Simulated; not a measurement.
# Li2PbGeS4, a composed functional: a self-consistent calculation at fixed positions

Program: an electronic-structure code (development build), plane waves with its own PAW datasets. The cell is a known structure type with other elements put in, then strained and with its atoms displaced. It was generated, and needn't be a real material.

## Input

Lengths are in Å, energies in eV and positions fractional. Keys for the starting density, mixing and convergence are left out.

```yaml
crystal:
  lattice:
    - [-3.265026, 3.304385, 4.013322]
    - [3.147985, -3.330709, 3.93752]
    - [3.258048, 3.323731, -4.035317]
  atoms:
    - { symbol: Li, position: [0.755036, 0.27087, 0.498868] }
    - { symbol: Li, position: [0.297354, 0.769618, 0.518185] }
    - { symbol: Pb, position: [0.563376, 0.519254, 0.036311] }
    - { symbol: Ge, position: [0.014604, 0.957216, 0.010649] }
    - { symbol: S, position: [0.335532, 0.355647, 0.422106] }
    - { symbol: S, position: [0.671101, 0.008527, 0.009238] }
    - { symbol: S, position: [0.997465, 0.935463, 0.59726] }
    - { symbol: S, position: [0.07239, 0.636706, 0.014207] }
kpoints:
  mp_grid: { grid: [4, 4, 4], shift: [0.5, 0.0, 0.0] }
magnetization:
  spin_polarized: false
scf:
  occupations: { method: gaussian, width: 0.0157 }
  lower_state_search: "off"
hamiltonian:
  pseudopotentials: { kind: paw }
  xc: { exchange: pbe, correlation: pbe }
basis:
  ecutwfc: 420
```

## Result

- Free energy: -20224.7698 eV per cell, -2528.0962 eV per atom (its zero depends on the PAW datasets)
- Energy extrapolated to zero smearing: -20224.7698 eV per cell
- Valence electrons: 58
- k-points at the start of the run: 32
- Spin: not polarised

Electrons near each atom are the smooth valence density's integral over a sphere (radii in Å: Li 1.40, Pb 1.40, Ge 1.40, S 1.32). The spheres may overlap, only waves up to 11 Å⁻¹ are summed, and the values aren't ionic charges.

| Atom | Electrons |
|---|---|
| Li 1 | 2.66 |
| Li 2 | 2.98 |
| Pb 3 | 11.81 |
| Ge 4 | 13.51 |
| S 5 | 5.36 |
| S 6 | 5.42 |
| S 7 | 5.28 |
| S 8 | 5.55 |

Long-wave Fourier components of the smooth valence density, as its integral over the cell times exp(-iG·r), in electrons:

| h k l | d, Å | Re | Im |
|---|---|---|---|
| 0 1 -1 | 5.107 | 3.93 | 3.87 |
| 1 0 0 | 5.074 | 5.48 | 1.27 |
| 1 0 -1 | 5.061 | 3.62 | 3.47 |
| 0 1 0 | 4.915 | 3.68 | 5.79 |
| 1 -1 0 | 4.611 | 18.3 | -5.81 |
| 0 0 1 | 4.600 | 18.1 | -3.00 |
| 1 1 -1 | 3.974 | 9.87 | 0.79 |
| 1 -1 1 | 3.314 | 11.4 | -5.91 |
| 1 -1 -1 | 3.202 | 11.2 | -1.74 |
| 1 1 -2 | 3.047 | 19.2 | 11.6 |
| 2 0 -1 | 3.036 | 17.8 | -14.8 |
| 0 2 -1 | 2.985 | 20.4 | -3.32 |
| 1 1 0 | 2.969 | 18.9 | 5.46 |
| 0 1 -2 | 2.776 | -0.43 | 5.53 |

This state isn't known to be the ground state.
